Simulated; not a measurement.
# P6Sn2, r2SCAN: a self-consistent calculation at fixed positions

Program: an electronic-structure code (development build), plane waves with its own PAW datasets. The cell is strained, with displaced atoms. It was generated, and needn't be a real material.

## Input

Lengths are in Å, energies in eV and positions fractional. Keys for the starting density, mixing and convergence are left out.

```yaml
crystal:
  lattice:
    - [3.757006, 2.108779, 3.401937]
    - [-3.936642, 2.138664, 3.572896]
    - [-0.063938, -4.214779, 3.467562]
  atoms:
    - { symbol: P, position: [0.778446, 0.266989, 0.790077] }
    - { symbol: P, position: [0.804689, 0.774206, 0.223693] }
    - { symbol: P, position: [0.260774, 0.760875, 0.760807] }
    - { symbol: P, position: [0.163072, 0.75577, 0.216181] }
    - { symbol: P, position: [0.783366, 0.199791, 0.211537] }
    - { symbol: P, position: [0.194355, 0.181479, 0.746668] }
    - { symbol: Sn, position: [0.192935, 0.223939, 0.298539] }
    - { symbol: Sn, position: [0.736546, 0.723772, 0.750475] }
kpoints:
  mp_grid: { grid: [4, 3, 4], shift: [0.0, 0.0, 0.0] }
magnetization:
  spin_polarized: false
scf:
  occupations: { method: gaussian, width: 0.0121 }
  lower_state_search: "off"
hamiltonian:
  pseudopotentials: { kind: paw }
  xc: r2scan
basis:
  ecutwfc: 500
```

## Result

- Free energy: -16629.9265 eV per cell, -2078.7408 eV per atom (its zero depends on the PAW datasets)
- Energy extrapolated to zero smearing: -16629.9264 eV per cell
- Valence electrons: 58
- k-points at the start of the run: 26
- Spin: not polarised

Electrons near each atom are the smooth valence density's integral over a sphere (radii in Å: P 1.39, Sn 1.40). The spheres may overlap, only waves up to 11 Å⁻¹ are summed, and the values aren't ionic charges.

| Atom | Electrons |
|---|---|
| P 1 | 4.55 |
| P 2 | 4.84 |
| P 3 | 4.37 |
| P 4 | 4.78 |
| P 5 | 4.61 |
| P 6 | 4.55 |
| Sn 7 | 12.37 |
| Sn 8 | 12.23 |

Long-wave Fourier components of the smooth valence density, as its integral over the cell times exp(-iG·r), in electrons:

| h k l | d, Å | Re | Im |
|---|---|---|---|
| 0 1 0 | 5.685 | 3.25 | 0.46 |
| 1 0 0 | 5.461 | 8.54 | 1.08 |
| 0 0 1 | 5.403 | -0.13 | 0.59 |
| 0 1 1 | 4.154 | -14.3 | -0.54 |
| 1 1 0 | 4.040 | -12.1 | -7.46 |
| 1 0 1 | 4.010 | -13.6 | -1.86 |
| 1 -1 0 | 3.844 | 14.7 | 0.40 |
| 0 1 -1 | 3.715 | 13.3 | 6.07 |
| 1 0 -1 | 3.691 | 12.6 | 9.12 |
| 1 1 1 | 3.478 | 6.55 | 0.88 |
| 1 -1 -1 | 3.157 | -5.36 | -0.43 |
| 1 -1 1 | 3.107 | -1.75 | -0.55 |
| 1 1 -1 | 3.037 | 1.15 | 2.28 |
| 0 2 0 | 2.842 | -23.1 | -6.00 |

This state isn't known to be the ground state.
